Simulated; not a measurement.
# Dy2Os2As2O2, PBE: a self-consistent calculation at fixed positions

Program: an electronic-structure code (development build), plane waves with its own PAW datasets. The cell is a known structure type with other elements put in, at an estimated volume. It was generated, and needn't be a real material.

## Input

Lengths are in Å, energies in eV and positions fractional. Keys for the starting density, mixing and convergence are left out.

```yaml
crystal:
  lattice:
    - [4.01133692, 0.0, 0.0]
    - [0.0, 3.99894454, 0.0]
    - [0.0, 0.0, 7.98692348]
  atoms:
    - { symbol: Dy, position: [0.25, 0.25, 0.13183], spin: 5.0 }
    - { symbol: Dy, position: [0.75, 0.75, 0.86817], spin: 5.0 }
    - { symbol: Os, position: [0.75, 0.25, 0.5007], spin: 2.0 }
    - { symbol: Os, position: [0.25, 0.75, 0.4993], spin: 2.0 }
    - { symbol: As, position: [0.25, 0.25, 0.6682], spin: 0.0 }
    - { symbol: As, position: [0.75, 0.75, 0.3318], spin: 0.0 }
    - { symbol: O, position: [0.75, 0.25, 0.991], spin: 0.0 }
    - { symbol: O, position: [0.25, 0.75, 0.009], spin: 0.0 }
kpoints:
  mp_grid: { grid: [5, 5, 3], shift: [0.5, 0.5, 0.0] }
magnetization:
  spin_polarized: true
scf:
  occupations: { method: gaussian, width: 0.0375 }
hamiltonian:
  pseudopotentials: { kind: paw }
  xc: pbe
basis:
  ecutwfc: 420
```

## Result

- Free energy: -54834.4676 eV per cell, -6854.3085 eV per atom (its zero depends on the PAW datasets)
- Energy extrapolated to zero smearing: -54834.4642 eV per cell
- Valence electrons: 114
- k-points at the start of the run: 38 (the crystal's symmetry wasn't imposed)
- Spin: collinear
- Total spin moment of the cell: about 9.7 μB

Electrons near each atom are the smooth valence density's integral over a sphere (radii in Å: Dy 1.40, Os 1.40, As 1.40, O 0.95). The spheres may overlap, only waves up to 11 Å⁻¹ are summed, and the values aren't ionic charges. The spin moments are the program's own, from other spheres that don't overlap.

| Atom | Electrons | Spin moment, μB |
|---|---|---|
| Dy 1 | 17.91 | 4.71 |
| Dy 2 | 17.91 | 4.71 |
| Os 3 | 15.20 | 0.03 |
| Os 4 | 15.20 | 0.03 |
| As 5 | 14.73 | 0.00 |
| As 6 | 14.73 | 0.00 |
| O 7 | 5.74 | 0.04 |
| O 8 | 5.74 | 0.04 |

Long-wave Fourier components of the smooth valence density, as its integral over the cell times exp(-iG·r), in electrons:

| h k l | d, Å | Re | Im |
|---|---|---|---|
| 0 0 1 | 7.987 | -6.71 | 0.00 |
| 0 0 2 | 3.994 | 18.6 | 0.00 |
| 1 0 1 | 3.585 | -1.98 | 0.00 |
| 1 0 -1 | 3.585 | 1.98 | 0.00 |
| 0 1 1 | 3.576 | -0.64 | 0.00 |
| 0 1 -1 | 3.576 | 0.64 | 0.00 |
| 1 1 0 | 2.832 | -17.6 | 0.00 |
| 1 -1 0 | 2.832 | 17.6 | 0.00 |
| 1 0 2 | 2.830 | -41.3 | 0.00 |
| 1 0 -2 | 2.830 | 41.3 | 0.00 |
| 0 1 2 | 2.826 | -39.6 | 0.00 |
| 0 1 -2 | 2.826 | 39.6 | 0.00 |
| 1 1 1 | 2.669 | -14.1 | 0.00 |
| 1 1 -1 | 2.669 | -14.1 | 0.00 |

This state isn't known to be the ground state. An open f shell has many self-consistent states, and a run often ends in a higher one.
